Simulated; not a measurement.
# Cs4Ge2Li2N2, a composed functional: a self-consistent calculation at fixed positions

Program: an electronic-structure code (development build), plane waves with its own PAW datasets. The cell is a slab in vacuum. It was generated, and needn't be a real material.

## Input

Lengths are in Å, energies in eV and positions fractional. Keys for the starting density, mixing and convergence are left out.

```yaml
crystal:
  lattice:
    - [7.323325, 0.0, 0.0]
    - [2.212416, 8.919524, 0.0]
    - [0.0, 0.0, 19.74101747]
  atoms:
    - { symbol: Cs, position: [0.789821, 0.943009, 0.45191107] }
    - { symbol: Cs, position: [0.220729, 0.998127, 0.56942442] }
    - { symbol: Cs, position: [0.779187, 0.394923, 0.44386777] }
    - { symbol: Cs, position: [0.15987, 0.580929, 0.55837938] }
    - { symbol: Ge, position: [0.349301, 0.299853, 0.44436816] }
    - { symbol: Ge, position: [0.64633, 0.675674, 0.56341971] }
    - { symbol: Li, position: [0.496731, 0.730887, 0.45476288] }
    - { symbol: Li, position: [0.562924, 0.226025, 0.55936597] }
    - { symbol: "N", position: [0.172621, 0.798961, 0.43057558] }
    - { symbol: "N", position: [0.814175, 0.160009, 0.56918749] }
kpoints:
  mp_grid: { grid: [3, 2, 1], shift: [0.5, 0.0, 0.0] }
magnetization:
  spin_polarized: false
scf:
  occupations: { method: fermi_dirac }
  lower_state_search: "off"
hamiltonian:
  pseudopotentials: { kind: paw }
  xc:
    exchange: { pbe: { weight: 1.0, kappa: 1.259, mu: 0.18 } }
    correlation: { pbe: { weight: 1.0, beta: 0.0668 } }
efield:
  axis: 3
  dipole_correction: true
  amplitude: 0.229
basis:
  ecutwfc: 420
```

## Result

- Free energy: -32268.9041 eV per cell, -3226.8904 eV per atom (its zero depends on the PAW datasets)
- Energy extrapolated to zero smearing: -32268.5441 eV per cell
- Valence electrons: 80
- k-points at the start of the run: 4
- Spin: not polarised

Electrons near each atom are the smooth valence density's integral over a sphere (radii in Å: Cs 1.40, Ge 1.40, Li 1.40, N 1.02). The spheres may overlap, only waves up to 11 Å⁻¹ are summed, and the values aren't ionic charges.

| Atom | Electrons |
|---|---|
| Cs 1 | 6.70 |
| Cs 2 | 6.70 |
| Cs 3 | 6.69 |
| Cs 4 | 6.69 |
| Ge 5 | 12.51 |
| Ge 6 | 12.58 |
| Li 7 | 2.64 |
| Li 8 | 3.11 |
| N 9 | 4.31 |
| N 10 | 4.40 |

Long-wave Fourier components of the smooth valence density, as its integral over the cell times exp(-iG·r), in electrons:

| h k l | d, Å | Re | Im |
|---|---|---|---|
| 0 0 1 | 19.741 | -73.0 | 1.96 |
| 0 0 2 | 9.870 | 54.2 | -2.99 |
| 0 1 0 | 8.919 | -3.76 | 1.60 |
| 0 1 1 | 8.128 | -1.90 | -0.75 |
| 0 1 -1 | 8.128 | 9.19 | -1.88 |
| 1 0 0 | 7.108 | -8.07 | 1.83 |
| 1 0 1 | 6.688 | 4.88 | -1.71 |
| 1 0 -1 | 6.688 | 10.5 | -1.98 |
| 0 1 2 | 6.618 | 6.69 | -0.22 |
| 0 1 -2 | 6.618 | -13.2 | 1.39 |
| 0 0 3 | 6.580 | -29.1 | 2.58 |
| 1 1 0 | 6.354 | 0.84 | 1.26 |
| 1 1 1 | 6.048 | 6.41 | -1.38 |
| 1 1 -1 | 6.048 | -7.30 | -1.65 |

This state isn't known to be the ground state.
